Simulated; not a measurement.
# BaB3La, r2SCAN +U: a self-consistent calculation at fixed positions

Program: an electronic-structure code (development build), plane waves with its own PAW datasets. The cell is a known structure type with other elements put in, at an estimated volume. It was generated, and needn't be a real material.

## Input

Lengths are in Å, energies in eV and positions fractional. Keys for the starting density, mixing and convergence are left out.

```yaml
crystal:
  lattice:
    - [0.0, 4.228804, 0.0]
    - [4.228804, 0.0, 0.0]
    - [2.114402, 2.114402, -4.85789]
  atoms:
    - { symbol: Ba, position: [0.0, 0.0, 0.0] }
    - { symbol: B, position: [0.7599, 0.7599, 0.4802] }
    - { symbol: B, position: [0.6088, 0.1088, 0.7824] }
    - { symbol: B, position: [0.1088, 0.6088, 0.7824] }
    - { symbol: La, position: [0.3455, 0.3455, 0.309] }
kpoints:
  mp_grid: { grid: [5, 5, 4], shift: [0.5, 0.5, 0.5] }
magnetization:
  spin_polarized: false
scf:
  occupations: { method: fermi_dirac, width: 0.0101 }
  lower_state_search: "off"
hamiltonian:
  pseudopotentials: { kind: paw }
  xc: r2scan
  hubbard:
    projectors: all-electron-ortho-atomic
    sites: [{ species: La, l: d, u_eff: 1.97 }]
basis:
  ecutwfc: 500
```

## Result

- Free energy: -12687.7321 eV per cell, -2537.5464 eV per atom (its zero depends on the PAW datasets)
- Energy extrapolated to zero smearing: -12687.7311 eV per cell
- Valence electrons: 30
- k-points at the start of the run: 30
- Spin: not polarised

Electrons near each atom are the smooth valence density's integral over a sphere (radii in Å: Ba 1.40, B 1.15, La 1.40). The spheres may overlap, only waves up to 11 Å⁻¹ are summed, and the values aren't ionic charges.

| Atom | Electrons |
|---|---|
| Ba 1 | 8.06 |
| B 2 | 2.37 |
| B 3 | 2.51 |
| B 4 | 2.51 |
| La 5 | 8.19 |

Eigenvalues of the Hubbard occupation matrices (for one spin):

- La 5 5d: 0.19 0.20 0.20 0.21 0.23

Long-wave Fourier components of the smooth valence density, as its integral over the cell times exp(-iG·r), in electrons:

| h k l | d, Å | Re | Im |
|---|---|---|---|
| 0 0 1 | 4.858 | 2.58 | -2.48 |
| 0 1 0 | 3.877 | 2.10 | -2.80 |
| 0 1 1 | 3.877 | 2.10 | 2.80 |
| 1 0 0 | 3.877 | 2.10 | -2.80 |
| 1 0 1 | 3.877 | 2.10 | 2.80 |
| 1 1 1 | 2.990 | 5.89 | 0.00 |
| 1 -1 0 | 2.990 | 5.89 | 0.00 |
| 0 1 2 | 2.571 | 4.91 | 1.55 |
| 0 1 -1 | 2.571 | 4.91 | -1.55 |
| 1 0 2 | 2.571 | 4.91 | 1.55 |
| 1 0 -1 | 2.571 | 4.91 | -1.55 |
| 1 1 0 | 2.546 | -0.10 | 4.78 |
| 1 1 2 | 2.546 | -0.10 | -4.77 |
| 1 -1 1 | 2.546 | -0.10 | -4.78 |

This state isn't known to be the ground state.
